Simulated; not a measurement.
# SrAs2Cu4, r2SCAN +U: a self-consistent calculation at fixed positions

Program: an electronic-structure code (development build), plane waves with its own PAW datasets. The cell is a slab in vacuum. It was generated, and needn't be a real material.

## Input

Lengths are in Å, energies in eV and positions fractional. Keys for the starting density, mixing and convergence are left out.

```yaml
crystal:
  lattice:
    - [4.143815, 0.0, 0.0]
    - [0.069712, -8.101972, 0.0]
    - [0.0, 0.0, 12.325229]
  atoms:
    - { symbol: Sr, position: [0.038774, 0.992921, 0.019058] }
    - { symbol: As, position: [0.508939, 0.191603, 0.164977] }
    - { symbol: As, position: [0.026268, 0.673682, 0.155304] }
    - { symbol: Cu, position: [0.520169, 0.474068, 0.219661], spin: 1.0 }
    - { symbol: Cu, position: [0.02458, 0.384556, 0.102356], spin: 1.0 }
    - { symbol: Cu, position: [0.52661, 0.655343, 0.057241], spin: 1.0 }
    - { symbol: Cu, position: [0.01785, 0.194578, 0.266988], spin: 1.0 }
kpoints:
  mp_grid: { grid: [4, 3, 1], shift: [0.5, 0.0, 0.0] }
magnetization:
  spin_polarized: true
scf:
  occupations: { method: fermi_dirac }
hamiltonian:
  pseudopotentials: { kind: paw }
  xc: r2scan
  hubbard:
    projectors: all-electron-ortho-atomic
    sites: [{ species: Cu, l: d, u: 4.6, j: 0.41 }]
basis:
  ecutwfc: 500
```

## Result

- Free energy: -39805.6368 eV per cell, -5686.5195 eV per atom (its zero depends on the PAW datasets)
- Energy extrapolated to zero smearing: -39805.6235 eV per cell
- Valence electrons: 116
- k-points at the start of the run: 6
- Spin: collinear, with every site's spin moment under 0.01 μB

Electrons near each atom are the smooth valence density's integral over a sphere (radii in Å: Sr 1.40, As 1.40, Cu 1.40). The spheres may overlap, only waves up to 11 Å⁻¹ are summed, and the values aren't ionic charges.

| Atom | Electrons |
|---|---|
| Sr 1 | 7.97 |
| As 2 | 14.16 |
| As 3 | 14.09 |
| Cu 4 | 18.45 |
| Cu 5 | 18.49 |
| Cu 6 | 18.49 |
| Cu 7 | 18.37 |

Long-wave Fourier components of the smooth valence density, as its integral over the cell times exp(-iG·r), in electrons:

| h k l | d, Å | Re | Im |
|---|---|---|---|
| 0 0 1 | 12.325 | 58.9 | -80.7 |
| 0 1 0 | 8.102 | -28.6 | -17.2 |
| 0 1 1 | 6.770 | -39.6 | 28.9 |
| 0 1 -1 | 6.770 | 5.10 | -16.3 |
| 0 0 2 | 6.163 | -19.3 | -58.1 |
| 0 1 2 | 4.905 | 6.66 | 53.1 |
| 0 1 -2 | 4.905 | 4.95 | 1.94 |
| 1 0 0 | 4.144 | 5.84 | -2.36 |
| 0 0 3 | 4.108 | -19.5 | -5.78 |
| 0 2 0 | 4.051 | -10.9 | -21.2 |
| 1 0 1 | 3.928 | -2.13 | -5.43 |
| 1 0 -1 | 3.928 | 0.96 | 3.27 |
| 0 2 1 | 3.848 | -17.6 | 2.57 |
| 0 2 -1 | 3.848 | 13.0 | -18.4 |

This state isn't known to be the ground state.
